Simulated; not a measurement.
# Ge2Co2As2F2, r2SCAN: a self-consistent calculation at fixed positions

Program: an electronic-structure code (development build), plane waves with its own PAW datasets. The cell is a known structure type with other elements put in, then strained and with its atoms displaced. It was generated, and needn't be a real material.

## Input

Lengths are in Å, energies in eV and positions fractional. Keys for the starting density, mixing and convergence are left out.

```yaml
crystal:
  lattice:
    - [3.748732, -0.07967, 0.007855]
    - [-0.07967, 3.738216, -0.017503]
    - [0.016376, -0.036489, 7.891246]
  atoms:
    - { symbol: Ge, position: [0.229676, 0.223288, 0.134277] }
    - { symbol: Ge, position: [0.754228, 0.738144, 0.861478] }
    - { symbol: Co, position: [0.763346, 0.247934, 0.508191] }
    - { symbol: Co, position: [0.232877, 0.754627, 0.485802] }
    - { symbol: As, position: [0.25389, 0.219144, 0.65063] }
    - { symbol: As, position: [0.732108, 0.718794, 0.335737] }
    - { symbol: F, position: [0.744517, 0.260516, 0.983241] }
    - { symbol: F, position: [0.243826, 0.70115, 0.992049] }
kpoints:
  mp_grid: { grid: [5, 5, 3], shift: [0.0, 0.5, 0.5] }
magnetization:
  spin_polarized: true
scf:
  occupations: { method: cold, width: 0.0359 }
hamiltonian:
  pseudopotentials: { kind: paw }
  xc: r2scan
basis:
  ecutwfc: 500
```

## Result

- Free energy: -30214.6108 eV per cell, -3776.8263 eV per atom (its zero depends on the PAW datasets)
- Energy extrapolated to zero smearing: -30214.6109 eV per cell
- Valence electrons: 106
- k-points at the start of the run: 38
- Spin: collinear
- Total spin moment of the cell: about 1.1 μB

Electrons near each atom are the smooth valence density's integral over a sphere (radii in Å: Ge 1.40, Co 1.39, As 1.40, F 0.96). The spheres may overlap, only waves up to 11 Å⁻¹ are summed, and the values aren't ionic charges. The spin moments are the program's own, from other spheres that don't overlap.

| Atom | Electrons | Spin moment, μB |
|---|---|---|
| Ge 1 | 12.55 | 0.01 |
| Ge 2 | 12.68 | 0.00 |
| Co 3 | 17.34 | 0.51 |
| Co 4 | 17.36 | 0.58 |
| As 5 | 14.74 | -0.01 |
| As 6 | 14.57 | 0.00 |
| F 7 | 6.80 | 0.00 |
| F 8 | 6.81 | 0.01 |

Long-wave Fourier components of the smooth valence density, as its integral over the cell times exp(-iG·r), in electrons:

| h k l | d, Å | Re | Im |
|---|---|---|---|
| 0 0 1 | 7.891 | -17.3 | 0.00 |
| 0 0 2 | 3.946 | 27.3 | 2.01 |
| 1 0 0 | 3.746 | 2.76 | 0.05 |
| 0 1 0 | 3.736 | -0.60 | -0.15 |
| 1 0 1 | 3.389 | -0.23 | 0.56 |
| 0 1 -1 | 3.388 | -6.86 | -1.06 |
| 1 0 -1 | 3.379 | -1.24 | 0.58 |
| 0 1 1 | 3.364 | 2.53 | 1.94 |
| 0 1 -2 | 2.725 | 36.2 | 3.43 |
| 1 0 2 | 2.722 | -29.4 | -3.40 |
| 1 0 -2 | 2.711 | 34.7 | -0.38 |
| 1 -1 0 | 2.703 | 2.66 | -3.74 |
| 0 1 2 | 2.700 | -38.3 | -7.85 |
| 0 0 3 | 2.630 | -10.3 | 2.72 |

This state isn't known to be the ground state.
